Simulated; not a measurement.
# Se4Ge2Ni, PBE: a self-consistent calculation at fixed positions

Program: an electronic-structure code (development build), plane waves with its own PAW datasets. The cell is a known structure type with other elements put in, at an estimated volume. It was generated, and needn't be a real material.

## Input

Lengths are in Å, energies in eV and positions fractional. Keys for the starting density, mixing and convergence are left out.

```yaml
crystal:
  lattice:
    - [0.0, 3.696547, 0.0]
    - [6.239082, -1.848274, 0.0]
    - [3.02286, 0.0, -5.599999]
  atoms:
    - { symbol: Se, position: [0.118, 0.236, 0.545] }
    - { symbol: Se, position: [0.882, 0.764, 0.455] }
    - { symbol: Se, position: [0.634, 0.268, 0.019] }
    - { symbol: Se, position: [0.366, 0.732, 0.981] }
    - { symbol: Ge, position: [0.734, 0.468, 0.288] }
    - { symbol: Ge, position: [0.266, 0.532, 0.712] }
    - { symbol: Ni, position: [0.0, 0.0, 0.0] }
kpoints:
  mp_grid: { grid: [5, 4, 3], shift: [0.0, 0.0, 0.5] }
magnetization:
  spin_polarized: false
scf:
  occupations: { method: fermi_dirac }
  lower_state_search: "off"
hamiltonian:
  pseudopotentials: { kind: paw }
  xc: pbe
basis:
  ecutwfc: 420
```

## Result

- Free energy: -36305.7444 eV per cell, -5186.5349 eV per atom (its zero depends on the PAW datasets)
- Energy extrapolated to zero smearing: -36305.6696 eV per cell
- Valence electrons: 110
- k-points at the start of the run: 31
- Spin: not polarised

Electrons near each atom are the smooth valence density's integral over a sphere (radii in Å: Se 1.40, Ge 1.40, Ni 1.38). The spheres may overlap, only waves up to 11 Å⁻¹ are summed, and the values aren't ionic charges.

| Atom | Electrons |
|---|---|
| Se 1 | 15.20 |
| Se 2 | 15.20 |
| Se 3 | 15.13 |
| Se 4 | 15.13 |
| Ge 5 | 13.11 |
| Ge 6 | 13.11 |
| Ni 7 | 17.58 |

Long-wave Fourier components of the smooth valence density, as its integral over the cell times exp(-iG·r), in electrons:

| h k l | d, Å | Re | Im |
|---|---|---|---|
| 0 0 1 | 5.600 | 11.6 | 0.00 |
| 0 1 0 | 5.490 | -8.17 | 0.00 |
| 0 1 1 | 5.410 | 16.2 | 0.00 |
| 1 0 0 | 3.503 | 14.2 | 0.00 |
| 1 -1 0 | 3.503 | 14.2 | 0.00 |
| 0 1 -1 | 3.228 | 14.5 | 0.00 |
| 1 0 1 | 3.196 | 8.99 | 0.00 |
| 1 -1 -1 | 3.196 | 8.99 | 0.00 |
| 0 1 2 | 3.179 | 14.9 | 0.00 |
| 0 2 1 | 3.119 | 18.2 | 0.00 |
| 0 0 2 | 2.800 | 34.4 | 0.00 |
| 1 0 -1 | 2.786 | -38.4 | 0.00 |
| 1 -1 1 | 2.786 | -38.4 | 0.00 |
| 0 2 0 | 2.745 | -10.2 | 0.00 |

This state isn't known to be the ground state.
